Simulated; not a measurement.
# Cl2N2Zr2, r2SCAN: a self-consistent calculation at fixed positions

Program: an electronic-structure code (development build), plane waves with its own PAW datasets. The cell is a slab in vacuum. It was generated, and needn't be a real material.

## Input

Lengths are in Å, energies in eV and positions fractional. Keys for the starting density, mixing and convergence are left out.

```yaml
crystal:
  lattice:
    - [9.674331, 0.0, 0.0]
    - [0.13482, -3.633301, 0.0]
    - [0.0, 0.0, 19.59578814]
  atoms:
    - { symbol: Cl, position: [0.221059, 0.768838, 0.53564003] }
    - { symbol: Cl, position: [0.85907, 0.712121, 0.46330272] }
    - { symbol: "N", position: [0.626188, 0.238287, 0.43376668] }
    - { symbol: "N", position: [0.473916, 0.254563, 0.56623332] }
    - { symbol: Zr, position: [0.388415, 0.243062, 0.46086892] }
    - { symbol: Zr, position: [0.715124, 0.274758, 0.54402466] }
kpoints:
  mp_grid: { grid: [2, 5, 1], shift: [0.5, 0.0, 0.0] }
magnetization:
  spin_polarized: false
scf:
  occupations: { method: cold, width: 0.0184 }
  lower_state_search: "off"
hamiltonian:
  pseudopotentials: { kind: paw }
  xc: r2scan
efield:
  axis: 3
  dipole_correction: true
basis:
  ecutwfc: 500
```

## Result

- Free energy: -11324.6476 eV per cell, -1887.4413 eV per atom (its zero depends on the PAW datasets)
- Energy extrapolated to zero smearing: -11324.6476 eV per cell
- Valence electrons: 48
- k-points at the start of the run: 5
- Spin: not polarised

Electrons near each atom are the smooth valence density's integral over a sphere (radii in Å: Cl 1.28, N 1.02, Zr 1.40). The spheres may overlap, only waves up to 11 Å⁻¹ are summed, and the values aren't ionic charges.

| Atom | Electrons |
|---|---|
| Cl 1 | 6.14 |
| Cl 2 | 6.15 |
| N 3 | 4.43 |
| N 4 | 4.46 |
| Zr 5 | 9.77 |
| Zr 6 | 9.73 |

Long-wave Fourier components of the smooth valence density, as the integral over the cell of the density times exp(-iG·r), in electrons:

| h k l | d, Å | Re | Im |
|---|---|---|---|
| 0 0 1 | 19.596 | -45.2 | 0.30 |
| 0 0 2 | 9.798 | 37.5 | -0.51 |
| 1 0 0 | 9.668 | -13.7 | 4.92 |
| 1 0 1 | 8.670 | 12.7 | -4.47 |
| 1 0 -1 | 8.670 | 12.4 | -4.43 |
| 1 0 2 | 6.882 | -9.67 | 3.15 |
| 1 0 -2 | 6.882 | -9.29 | 3.21 |
| 0 0 3 | 6.532 | -26.6 | 0.57 |
| 1 0 3 | 5.412 | 5.23 | -1.26 |
| 1 0 -3 | 5.412 | 5.31 | -1.63 |
| 0 0 4 | 4.899 | 14.9 | -0.48 |
| 2 0 0 | 4.834 | -7.96 | 4.90 |
| 2 0 1 | 4.693 | 9.99 | -6.43 |
| 2 0 -1 | 4.693 | 5.64 | -3.36 |

This state isn't known to be the ground state.
